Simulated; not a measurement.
# F6CrCs2, PBE +U: a self-consistent calculation at fixed positions

Program: an electronic-structure code (development build), plane waves with its own PAW datasets. The cell matches entry 1541456 of the Crystallography Open Database, at 1.014 times its volume per atom.

## Input

Lengths are in Å, energies in eV and positions fractional. Keys for the starting density, mixing and convergence are left out.

```yaml
crystal:
  lattice:
    - [0.0, 4.53148337, 4.53148337]
    - [4.53148337, 0.0, 4.53148337]
    - [4.53148337, 4.53148337, 0.0]
  atoms:
    - { symbol: F, position: [0.808, 0.192, 0.192] }
    - { symbol: F, position: [0.192, 0.808, 0.192] }
    - { symbol: F, position: [0.192, 0.808, 0.808] }
    - { symbol: F, position: [0.808, 0.192, 0.808] }
    - { symbol: F, position: [0.192, 0.192, 0.808] }
    - { symbol: F, position: [0.808, 0.808, 0.192] }
    - { symbol: Cr, position: [0.0, 0.0, 0.0] }
    - { symbol: Cs, position: [0.25, 0.25, 0.25] }
    - { symbol: Cs, position: [0.75, 0.75, 0.75] }
kpoints:
  mp_grid: { grid: [4, 4, 4], shift: [0.0, 0.0, 0.0] }
magnetization:
  spin_polarized: true
scf:
  occupations: { method: cold, width: 0.0684 }
hamiltonian:
  pseudopotentials: { kind: paw }
  xc: pbe
  hubbard:
    projectors: all-electron-ortho-atomic
    sites: [{ species: Cr, l: d, u_eff: 5.33 }]
basis:
  ecutwfc: 420
```

## Result

- Free energy: -19572.6203 eV per cell, -2174.7356 eV per atom (its zero depends on the PAW datasets)
- Energy extrapolated to zero smearing: -19572.6203 eV per cell
- Valence electrons: 74
- k-points at the start of the run: 36 (the crystal's symmetry wasn't imposed)
- Spin: collinear
- Total spin moment of the cell: about 2.0 μB

Electrons near each atom are the smooth valence density's integral over a sphere (radii in Å: F 0.96, Cr 1.40, Cs 1.40). The spheres may overlap, only waves up to 11 Å⁻¹ are summed, and the values aren't ionic charges. The spin moments are the program's own, from other spheres that don't overlap.

| Atom | Electrons | Spin moment, μB |
|---|---|---|
| F 1 | 6.78 | 0.01 |
| F 2 | 6.78 | 0.01 |
| F 3 | 6.78 | 0.01 |
| F 4 | 6.78 | 0.01 |
| F 5 | 6.78 | 0.01 |
| F 6 | 6.78 | 0.01 |
| Cr 7 | 16.83 | 1.54 |
| Cs 8 | 6.69 | 0.00 |
| Cs 9 | 6.69 | 0.00 |

Eigenvalues of the Hubbard occupation matrices (spin up; spin down):

- Cr 7 3d: 0.26 0.34 0.34 0.97 0.97; 0.15 0.15 0.19 0.30 0.30

Long-wave Fourier components of the smooth valence density, as its integral over the cell times exp(-iG·r), in electrons:

| h k l | d, Å | Re | Im |
|---|---|---|---|
| 0 0 1 | 5.232 | 25.7 | 0.00 |
| 0 1 0 | 5.232 | 25.6 | 0.00 |
| 1 0 0 | 5.232 | 25.6 | 0.00 |
| 1 1 1 | 5.232 | 25.6 | 0.00 |
| 0 1 1 | 4.532 | 16.5 | 0.00 |
| 1 0 1 | 4.532 | 16.5 | 0.00 |
| 1 1 0 | 4.532 | 16.5 | 0.00 |
| 0 1 -1 | 3.204 | 10.7 | 0.00 |
| 1 0 -1 | 3.204 | 10.7 | 0.00 |
| 1 1 2 | 3.204 | 10.7 | 0.00 |
| 1 2 1 | 3.204 | 10.6 | 0.00 |
| 1 -1 0 | 3.204 | 10.6 | 0.00 |
| 2 1 1 | 3.204 | 10.6 | 0.00 |
| 0 1 2 | 2.733 | 6.73 | 0.00 |

This state isn't known to be the ground state.
